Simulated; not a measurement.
# Sm2Se6Yb2, PBE: a self-consistent calculation at fixed positions

Program: an electronic-structure code (development build), plane waves with its own PAW datasets. The cell matches entry 1532904 of the Crystallography Open Database, at 0.987 times its volume per atom.

## Input

Lengths are in Å, energies in eV and positions fractional. Keys for the starting density, mixing and convergence are left out.

```yaml
crystal:
  lattice:
    - [3.960935, 0.0, 0.0]
    - [1.980467, -6.49203, 0.0]
    - [0.0, 0.0, -9.817701]
  atoms:
    - { symbol: Sm, position: [0.7494, 0.5012, 0.75] }
    - { symbol: Sm, position: [0.2506, 0.4988, 0.25] }
    - { symbol: Se, position: [0.35482, 0.29036, 0.93481] }
    - { symbol: Se, position: [0.64518, 0.70964, 0.43481] }
    - { symbol: Se, position: [0.64518, 0.70964, 0.06519] }
    - { symbol: Se, position: [0.35482, 0.29036, 0.56519] }
    - { symbol: Se, position: [0.09061, 0.81878, 0.75] }
    - { symbol: Se, position: [0.90939, 0.18122, 0.25] }
    - { symbol: Yb, position: [0.0, 0.0, 0.0] }
    - { symbol: Yb, position: [0.0, 0.0, 0.5] }
kpoints:
  mp_grid: { grid: [5, 3, 2], shift: [0.5, 0.5, 0.5] }
magnetization:
  spin_polarized: false
scf:
  occupations: { method: fermi_dirac }
  lower_state_search: "off"
hamiltonian:
  pseudopotentials: { kind: paw }
  xc: pbe
basis:
  ecutwfc: 420
```

## Result

- Free energy: -76901.3741 eV per cell, -7690.1374 eV per atom (its zero depends on the PAW datasets)
- Energy extrapolated to zero smearing: -76900.4768 eV per cell
- Valence electrons: 176
- k-points at the start of the run: 8
- Spin: not polarised

Electrons near each atom are the smooth valence density's integral over a sphere (radii in Å: Sm 1.40, Se 1.40, Yb 1.40). The spheres may overlap, only waves up to 11 Å⁻¹ are summed, and the values aren't ionic charges.

| Atom | Electrons |
|---|---|
| Sm 1 | 13.61 |
| Sm 2 | 13.61 |
| Se 3 | 15.08 |
| Se 4 | 15.08 |
| Se 5 | 15.08 |
| Se 6 | 15.08 |
| Se 7 | 15.16 |
| Se 8 | 15.16 |
| Yb 9 | 22.08 |
| Yb 10 | 22.08 |

Long-wave Fourier components of the smooth valence density, as its integral over the cell times exp(-iG·r), in electrons:

| h k l | d, Å | Re | Im |
|---|---|---|---|
| 0 1 0 | 6.492 | 13.8 | 0.00 |
| 0 1 1 | 5.415 | -4.10 | 0.00 |
| 0 1 -1 | 5.415 | 4.10 | 0.00 |
| 0 0 2 | 4.909 | 26.1 | 0.00 |
| 0 1 2 | 3.916 | 39.5 | 0.00 |
| 0 1 -2 | 3.916 | 39.5 | 0.00 |
| 1 0 0 | 3.789 | 27.2 | 0.00 |
| 1 1 0 | 3.789 | 27.2 | 0.00 |
| 1 0 1 | 3.534 | 8.35 | 0.00 |
| 1 0 -1 | 3.534 | -8.35 | 0.00 |
| 1 1 1 | 3.534 | -8.35 | 0.00 |
| 1 1 -1 | 3.534 | 8.35 | 0.00 |
| 0 2 0 | 3.246 | -2.20 | 0.00 |
| 0 2 1 | 3.082 | -25.2 | 0.00 |

This state isn't known to be the ground state.
